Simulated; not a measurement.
# H4P2O8Cs2, PBE: a self-consistent calculation at fixed positions

Program: an electronic-structure code (development build), plane waves with its own PAW datasets. The cell is strained, with displaced atoms. It was generated, and needn't be a real material.

## Input

Lengths are in Å, energies in eV and positions fractional. Keys for the starting density, mixing and convergence are left out.

```yaml
crystal:
  lattice:
    - [8.306885, -0.086385, -0.070598]
    - [-0.069624, 6.439527, 0.06814]
    - [-1.603965, 0.065985, 4.605722]
  atoms:
    - { symbol: H, position: [0.343985, 0.755686, 0.167329] }
    - { symbol: H, position: [0.644449, 0.240816, 0.82177] }
    - { symbol: P, position: [0.233185, 0.76868, 0.525549] }
    - { symbol: P, position: [0.764829, 0.273841, 0.472763] }
    - { symbol: H, position: [0.014273, 0.492304, 0.493728] }
    - { symbol: H, position: [0.006661, 0.993419, 0.498448] }
    - { symbol: O, position: [0.326288, 0.742744, 0.84439] }
    - { symbol: O, position: [0.677551, 0.26437, 0.175482] }
    - { symbol: O, position: [0.396169, 0.758409, 0.399231] }
    - { symbol: O, position: [0.602488, 0.256545, 0.605656] }
    - { symbol: Cs, position: [0.27003, 0.251654, 0.023172] }
    - { symbol: Cs, position: [0.725787, 0.747817, 0.969981] }
    - { symbol: O, position: [0.124044, 0.958138, 0.424023] }
    - { symbol: O, position: [0.88137, 0.447808, 0.606911] }
    - { symbol: O, position: [0.132013, 0.547509, 0.420214] }
    - { symbol: O, position: [0.856831, 0.048983, 0.576926] }
kpoints:
  mp_grid: { grid: [3, 3, 4], shift: [0.0, 0.0, 0.0] }
magnetization:
  spin_polarized: false
scf:
  occupations: { method: fermi_dirac }
  lower_state_search: "off"
hamiltonian:
  pseudopotentials: { kind: paw }
  xc: pbe
basis:
  ecutwfc: 420
```

## Result

- Free energy: -17463.4223 eV per cell, -1091.4639 eV per atom (its zero depends on the PAW datasets)
- Energy extrapolated to zero smearing: -17463.4223 eV per cell
- Valence electrons: 80
- k-points at the start of the run: 19
- Spin: not polarised

Electrons near each atom are the smooth valence density's integral over a sphere (radii in Å: H 0.66, P 1.39, O 0.95, Cs 1.40). The spheres may overlap, only waves up to 11 Å⁻¹ are summed, and the values aren't ionic charges.

| Atom | Electrons |
|---|---|
| H 1 | 0.85 |
| H 2 | 0.99 |
| P 3 | 9.12 |
| P 4 | 9.92 |
| H 5 | 0.69 |
| H 6 | 0.68 |
| O 7 | 5.93 |
| O 8 | 6.06 |
| O 9 | 5.86 |
| O 10 | 5.93 |
| Cs 11 | 6.69 |
| Cs 12 | 6.69 |
| O 13 | 5.96 |
| O 14 | 5.94 |
| O 15 | 5.83 |
| O 16 | 5.78 |

Long-wave Fourier components of the smooth valence density, as its integral over the cell times exp(-iG·r), in electrons:

| h k l | d, Å | Re | Im |
|---|---|---|---|
| 1 0 0 | 7.821 | 0.86 | 0.12 |
| 0 1 0 | 6.437 | -0.84 | -0.47 |
| 1 -1 0 | 5.002 | -17.1 | -0.11 |
| 1 1 0 | 4.939 | 16.9 | -0.90 |
| 1 0 -1 | 4.712 | -6.79 | -0.61 |
| 0 0 1 | 4.591 | -17.4 | 0.86 |
| 2 0 0 | 3.910 | -17.1 | -0.35 |
| 1 -1 -1 | 3.857 | 17.9 | 0.55 |
| 0 1 1 | 3.776 | -1.82 | 0.08 |
| 1 1 -1 | 3.750 | -16.8 | 0.19 |
| 0 1 -1 | 3.701 | -0.28 | 1.26 |
| 2 0 -1 | 3.643 | 0.58 | 0.66 |
| 1 0 1 | 3.481 | -14.8 | 0.12 |
| 2 -1 0 | 3.361 | 9.32 | 0.30 |

This state isn't known to be the ground state.
